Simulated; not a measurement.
# FeSnAg2S4, r2SCAN: a self-consistent calculation at fixed positions

Program: an electronic-structure code (development build), plane waves with its own PAW datasets. The cell is strained, with displaced atoms. It was generated, and needn't be a real material.

## Input

Lengths are in Å, energies in eV and positions fractional. Keys for the starting density, mixing and convergence are left out.

```yaml
crystal:
  lattice:
    - [0.100987, 5.795811, 0.083049]
    - [5.898064, 0.100987, 0.145623]
    - [2.860498, 2.869112, -5.420642]
  atoms:
    - { symbol: Fe, position: [0.995311, 0.02529, 0.994189] }
    - { symbol: Sn, position: [0.496893, 0.481307, 0.996523] }
    - { symbol: Ag, position: [0.269598, 0.748102, 0.483496] }
    - { symbol: Ag, position: [0.721966, 0.240515, 0.529326] }
    - { symbol: S, position: [0.35439, 0.43056, 0.760861] }
    - { symbol: S, position: [0.626419, 0.107408, 0.280962] }
    - { symbol: S, position: [0.888408, 0.884688, 0.72325] }
    - { symbol: S, position: [0.124748, 0.631358, 0.238007] }
kpoints:
  mp_grid: { grid: [4, 4, 3], shift: [0.0, 0.0, 0.0] }
magnetization:
  spin_polarized: true
scf:
  occupations: { method: tetrahedron }
hamiltonian:
  pseudopotentials: { kind: paw }
  xc: r2scan
basis:
  ecutwfc: 500
```

## Result

- Free energy: -29356.8822 eV per cell, -3669.6103 eV per atom (its zero depends on the PAW datasets)
- Valence electrons: 92
- k-points at the start of the run: 26
- Spin: collinear
- Total spin moment of the cell: about 4.0 μB

Electrons near each atom are the smooth valence density's integral over a sphere (radii in Å: Fe 1.40, Sn 1.40, Ag 1.40, S 1.32). The spheres may overlap, only waves up to 11 Å⁻¹ are summed, and the values aren't ionic charges. The spin moments are the program's own, from other spheres that don't overlap.

| Atom | Electrons | Spin moment, μB |
|---|---|---|
| Fe 1 | 14.93 | 3.44 |
| Sn 2 | 12.30 | 0.00 |
| Ag 3 | 18.28 | 0.03 |
| Ag 4 | 18.14 | 0.03 |
| S 5 | 5.63 | 0.03 |
| S 6 | 5.39 | 0.05 |
| S 7 | 5.33 | 0.06 |
| S 8 | 5.34 | 0.05 |

Long-wave Fourier components of the smooth valence density, as its integral over the cell times exp(-iG·r), in electrons:

| h k l | d, Å | Re | Im |
|---|---|---|---|
| 0 0 1 | 5.528 | -8.34 | 2.10 |
| 0 1 0 | 5.308 | 3.16 | -1.81 |
| 1 0 0 | 5.189 | -1.35 | -0.56 |
| 0 1 1 | 5.096 | 4.38 | -4.16 |
| 1 0 1 | 5.074 | 3.68 | -0.60 |
| 1 1 1 | 4.200 | -7.34 | 0.56 |
| 1 -1 0 | 4.062 | -7.66 | 3.73 |
| 1 1 0 | 3.437 | 48.9 | 14.2 |
| 1 -1 1 | 3.297 | 46.0 | 12.4 |
| 1 1 2 | 3.260 | 45.7 | -11.2 |
| 1 -1 -1 | 3.251 | 46.9 | -9.91 |
| 0 1 -1 | 3.196 | -2.20 | -2.52 |
| 1 0 -1 | 3.149 | 10.3 | -0.86 |
| 1 0 2 | 3.071 | 6.19 | -0.91 |

This state isn't known to be the ground state.
